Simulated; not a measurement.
# RhHf, a composed functional: a self-consistent calculation at fixed positions

Program: an electronic-structure code (development build), plane waves with its own PAW datasets. The cell matches entry 1522742 of the Crystallography Open Database, at 1.038 times its volume per atom.

## Input

Lengths are in Å, energies in eV and positions fractional. Keys for the starting density, mixing and convergence are left out.

```yaml
crystal:
  lattice:
    - [3.26700103, 0.0, 0.0]
    - [0.0, 3.26700103, 0.0]
    - [0.0, 0.0, 3.26700103]
  atoms:
    - { symbol: Rh, position: [0.5, 0.5, 0.5] }
    - { symbol: Hf, position: [0.0, 0.0, 0.0] }
kpoints:
  mp_grid: { grid: [6, 6, 6], shift: [0.5, 0.5, 0.5] }
magnetization:
  spin_polarized: false
scf:
  occupations: { method: fermi_dirac }
  lower_state_search: "off"
hamiltonian:
  pseudopotentials: { kind: paw }
  xc: { exchange: { b88: 0.4, pbe: 0.6 }, correlation: pbe }
basis:
  ecutwfc: 420
```

## Result

- Free energy: -22146.9261 eV per cell, -11073.4631 eV per atom (its zero depends on the PAW datasets)
- Energy extrapolated to zero smearing: -22146.8815 eV per cell
- Valence electrons: 43
- k-points at the start of the run: 10
- Spin: not polarised

Electrons near each atom are the smooth valence density's integral over a sphere (radii in Å: Rh 1.40, Hf 1.40). The spheres may overlap, only waves up to 11 Å⁻¹ are summed, and the values aren't ionic charges.

| Atom | Electrons |
|---|---|
| Rh 1 | 16.39 |
| Hf 2 | 24.04 |

Long-wave Fourier components of the smooth valence density, as its integral over the cell times exp(-iG·r), in electrons:

| h k l | d, Å | Re | Im |
|---|---|---|---|
| 0 0 1 | 3.267 | 6.84 | 0.00 |
| 0 1 0 | 3.267 | 6.84 | 0.00 |
| 1 0 0 | 3.267 | 6.84 | 0.00 |
| 0 1 1 | 2.310 | 22.2 | 0.00 |
| 0 1 -1 | 2.310 | 22.2 | 0.00 |
| 1 0 1 | 2.310 | 22.2 | 0.00 |
| 1 0 -1 | 2.310 | 22.2 | 0.00 |
| 1 1 0 | 2.310 | 22.2 | 0.00 |
| 1 -1 0 | 2.310 | 22.2 | 0.00 |
| 1 1 1 | 1.886 | 5.33 | 0.00 |
| 1 1 -1 | 1.886 | 5.33 | 0.00 |
| 1 -1 1 | 1.886 | 5.33 | 0.00 |
| 1 -1 -1 | 1.886 | 5.33 | 0.00 |
| 0 0 2 | 1.633 | 13.7 | 0.00 |

This state isn't known to be the ground state.
